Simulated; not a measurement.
# O4Ga2Tl2, a composed functional: a self-consistent calculation at fixed positions

Program: an electronic-structure code (development build), plane waves with its own PAW datasets. The cell is a known structure type with other elements put in, then strained and with its atoms displaced. It was generated, and needn't be a real material.

## Input

Lengths are in Å, energies in eV and positions fractional. Keys for the starting density, mixing and convergence are left out.

```yaml
crystal:
  lattice:
    - [3.227219, 0.003079, -0.002655]
    - [-1.610943, 2.806564, 0.001933]
    - [-0.010892, 0.002869, 13.286847]
  atoms:
    - { symbol: O, position: [0.361083, 0.665585, 0.089169] }
    - { symbol: O, position: [0.649704, 0.272654, 0.564416] }
    - { symbol: O, position: [0.353189, 0.673436, 0.439793] }
    - { symbol: O, position: [0.763401, 0.332191, 0.929672] }
    - { symbol: Ga, position: [0.021705, 0.98435, 0.005162] }
    - { symbol: Ga, position: [0.994991, 0.030426, 0.509433] }
    - { symbol: Tl, position: [0.246027, 0.622756, 0.244448] }
    - { symbol: Tl, position: [0.660052, 0.312796, 0.778908] }
kpoints:
  mp_grid: { grid: [6, 6, 2], shift: [0.0, 0.5, 0.5] }
magnetization:
  spin_polarized: false
scf:
  occupations: { method: cold, width: 0.2327 }
  lower_state_search: "off"
hamiltonian:
  pseudopotentials: { kind: paw }
  xc: { exchange: r2scan, correlation: pbe }
total_charge: -1
basis:
  ecutwfc: 500
```

## Result

- Free energy: -32756.0501 eV per cell, -4094.5063 eV per atom (its zero depends on the PAW datasets)
- Energy extrapolated to zero smearing: -32756.0485 eV per cell
- Valence electrons: 77
- k-points at the start of the run: 36
- Spin: not polarised

Electrons near each atom are the smooth valence density's integral over a sphere (radii in Å: O 0.95, Ga 1.40, Tl 1.40). The spheres may overlap, only waves up to 11 Å⁻¹ are summed, and the values aren't ionic charges.

| Atom | Electrons |
|---|---|
| O 1 | 5.73 |
| O 2 | 5.79 |
| O 3 | 5.72 |
| O 4 | 5.80 |
| Ga 5 | 12.16 |
| Ga 6 | 12.76 |
| Tl 7 | 11.42 |
| Tl 8 | 11.50 |

Long-wave Fourier components of the smooth valence density, as its integral over the cell times exp(-iG·r), in electrons:

| h k l | d, Å | Re | Im |
|---|---|---|---|
| 0 0 1 | 13.287 | 2.02 | -0.33 |
| 0 0 2 | 6.643 | 16.0 | 0.09 |
| 0 0 3 | 4.429 | -9.12 | 2.10 |
| 0 0 4 | 3.322 | 28.1 | -6.55 |
| 0 1 0 | 2.808 | 3.08 | -2.76 |
| 1 0 0 | 2.800 | 6.33 | -0.83 |
| 1 -1 0 | 2.796 | -1.77 | 2.22 |
| 0 1 1 | 2.748 | 15.0 | 4.81 |
| 0 1 -1 | 2.747 | -18.5 | -1.37 |
| 1 0 -1 | 2.741 | 19.7 | 2.06 |
| 1 0 1 | 2.740 | -15.5 | -1.38 |
| 1 -1 -1 | 2.737 | -15.7 | -3.42 |
| 1 -1 1 | 2.735 | 13.7 | -3.93 |
| 0 0 5 | 2.657 | 2.97 | 0.58 |

This state isn't known to be the ground state.
